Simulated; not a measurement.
# Se4Ga2Cd, a composed functional: a self-consistent calculation at fixed positions

Program: an electronic-structure code (development build), plane waves with its own PAW datasets. The cell is strained, with displaced atoms. It was generated, and needn't be a real material.

## Input

Lengths are in Å, energies in eV and positions fractional. Keys for the starting density, mixing and convergence are left out.

```yaml
crystal:
  lattice:
    - [0.002515, 5.645762, 0.041381]
    - [5.773655, 0.002515, 0.062665]
    - [2.829545, 2.785481, -5.390114]
  atoms:
    - { symbol: Se, position: [0.404122, 0.394498, 0.718517] }
    - { symbol: Se, position: [0.628133, 0.120042, 0.264658] }
    - { symbol: Se, position: [0.860846, 0.913604, 0.723641] }
    - { symbol: Se, position: [0.130848, 0.60353, 0.2508] }
    - { symbol: Ga, position: [0.745917, 0.232856, 0.508239] }
    - { symbol: Ga, position: [0.491343, 0.499704, 0.982724] }
    - { symbol: Cd, position: [0.976491, 0.002293, 0.996609] }
kpoints:
  mp_grid: { grid: [2, 2, 2], shift: [0, 0, 0] }
magnetization:
  spin_polarized: false
scf:
  occupations: { method: methfessel_paxton, width: 0.1202 }
hamiltonian:
  pseudopotentials: { kind: paw }
  xc:
    exchange: pbe
    correlation: pbe
    exx: { coeff: 0.191, omega: 0.225 }
basis:
  ecutwfc: 420
```

## Result

The hybrid ran on the mesh above. Its free energy and density were then corrected to a 4×4×4 mesh, by adding the change that a PBE run showed between the two meshes.

- Free energy: -37708.1154 eV per cell, -5386.8736 eV per atom (its zero depends on the PAW datasets)
- Valence electrons: 110
- k-points at the start of the run: 8
- Spin: not polarised

Electrons near each atom are the smooth valence density's integral over a sphere (radii in Å: Se 1.40, Ga 1.40, Cd 1.40). The spheres may overlap, only waves up to 11 Å⁻¹ are summed, and the values aren't ionic charges.

| Atom | Electrons |
|---|---|
| Se 1 | 15.18 |
| Se 2 | 15.21 |
| Se 3 | 15.39 |
| Se 4 | 15.11 |
| Ga 5 | 12.58 |
| Ga 6 | 12.05 |
| Cd 7 | 18.95 |

Long-wave Fourier components of the smooth valence density, as its integral over the cell times exp(-iG·r), in electrons:

| h k l | d, Å | Re | Im |
|---|---|---|---|
| 0 0 1 | 5.441 | 10.8 | 1.73 |
| 0 1 0 | 5.146 | 7.22 | -13.7 |
| 0 1 1 | 5.054 | 4.97 | 13.2 |
| 1 0 0 | 5.041 | 2.84 | 15.5 |
| 1 0 1 | 4.982 | 4.18 | -13.2 |
| 1 1 1 | 4.037 | 15.2 | 4.67 |
| 1 -1 0 | 4.035 | 14.9 | 10.2 |
| 1 1 0 | 3.282 | 36.9 | 49.1 |
| 1 -1 1 | 3.248 | 29.1 | 46.9 |
| 1 -1 -1 | 3.233 | 30.2 | -43.9 |
| 1 1 2 | 3.204 | 34.2 | -39.8 |
| 0 1 -1 | 3.102 | 2.42 | 8.85 |
| 1 0 -1 | 3.072 | 8.88 | -5.80 |
| 0 1 2 | 3.042 | 5.31 | -7.25 |

This state isn't known to be the ground state.
